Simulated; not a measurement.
# NBOH3, r2SCAN: a self-consistent calculation at fixed positions

Program: an electronic-structure code (development build), plane waves with its own PAW datasets. The system is an isolated atom, molecule or cluster in a periodic box.

## Input

Lengths are in Å, energies in eV and positions fractional. Keys for the starting density, mixing and convergence are left out.

```yaml
crystal:
  lattice:
    - [11.540235, 0.0, 0.0]
    - [0.0, 10.533461, 0.0]
    - [0.0, 0.0, 10.688564]
  atoms:
    - { symbol: "N", position: [0.382013488, 0.515853061, 0.570335227], spin: 1.0 }
    - { symbol: B, position: [0.492294035, 0.515964363, 0.482787281], spin: 0.0 }
    - { symbol: O, position: [0.549762865, 0.389410904, 0.43841654], spin: 0.0 }
    - { symbol: H, position: [0.37057832, 0.415255358, 0.587259832], spin: 0.0 }
    - { symbol: H, position: [0.529478891, 0.610589096, 0.449493936], spin: 0.0 }
    - { symbol: H, position: [0.62942168, 0.418805783, 0.412740168], spin: 0.0 }
kpoints:
  mp_grid: { grid: [1, 1, 1], shift: [0.0, 0.0, 0.0] }
magnetization:
  spin_polarized: true
scf:
  occupations: { method: gaussian, width: 0.1962 }
hamiltonian:
  pseudopotentials: { kind: paw }
  xc: r2scan
basis:
  ecutwfc: 500
```

## Result

- Free energy: -1156.0093 eV per cell, -192.6682 eV per atom (its zero depends on the PAW datasets)
- Energy extrapolated to zero smearing: -1156.0093 eV per cell
- Valence electrons: 17
- k-points at the start of the run: 1
- Spin: collinear
- Total spin moment of the cell: about 1.0 μB

Electrons near each atom are the smooth valence density's integral over a sphere (radii in Å: N 1.02, B 1.15, O 0.95, H 0.66). The spheres may overlap, only waves up to 11 Å⁻¹ are summed, and the values aren't ionic charges. The spin moments are the program's own, from other spheres that don't overlap.

| Atom | Electrons | Spin moment, μB |
|---|---|---|
| N 1 | 4.82 | 0.25 |
| B 2 | 3.42 | 0.00 |
| O 3 | 5.80 | 0.03 |
| H 4 | 0.86 | -0.01 |
| H 5 | 0.84 | 0.00 |
| H 6 | 0.95 | 0.00 |

Long-wave Fourier components of the smooth valence density, as its integral over the cell times exp(-iG·r), in electrons:

| h k l | d, Å | Re | Im |
|---|---|---|---|
| 1 0 0 | 11.540 | -14.3 | -1.56 |
| 0 0 1 | 10.689 | -15.1 | -0.68 |
| 0 1 0 | 10.534 | -14.4 | -3.27 |
| 1 0 1 | 7.842 | 15.5 | 2.45 |
| 1 0 -1 | 7.842 | 10.0 | 0.12 |
| 1 1 0 | 7.780 | 13.4 | 4.89 |
| 1 -1 0 | 7.780 | 10.6 | -1.04 |
| 0 1 1 | 7.503 | 11.3 | 2.97 |
| 0 1 -1 | 7.503 | 14.2 | 2.80 |
| 1 1 1 | 6.290 | -13.1 | -5.31 |
| 1 1 -1 | 6.290 | -10.9 | -3.17 |
| 1 -1 1 | 6.290 | -13.2 | 0.90 |
| 1 -1 -1 | 6.290 | -5.71 | 1.09 |
| 2 0 0 | 5.770 | 8.04 | 1.15 |

This state isn't known to be the ground state.
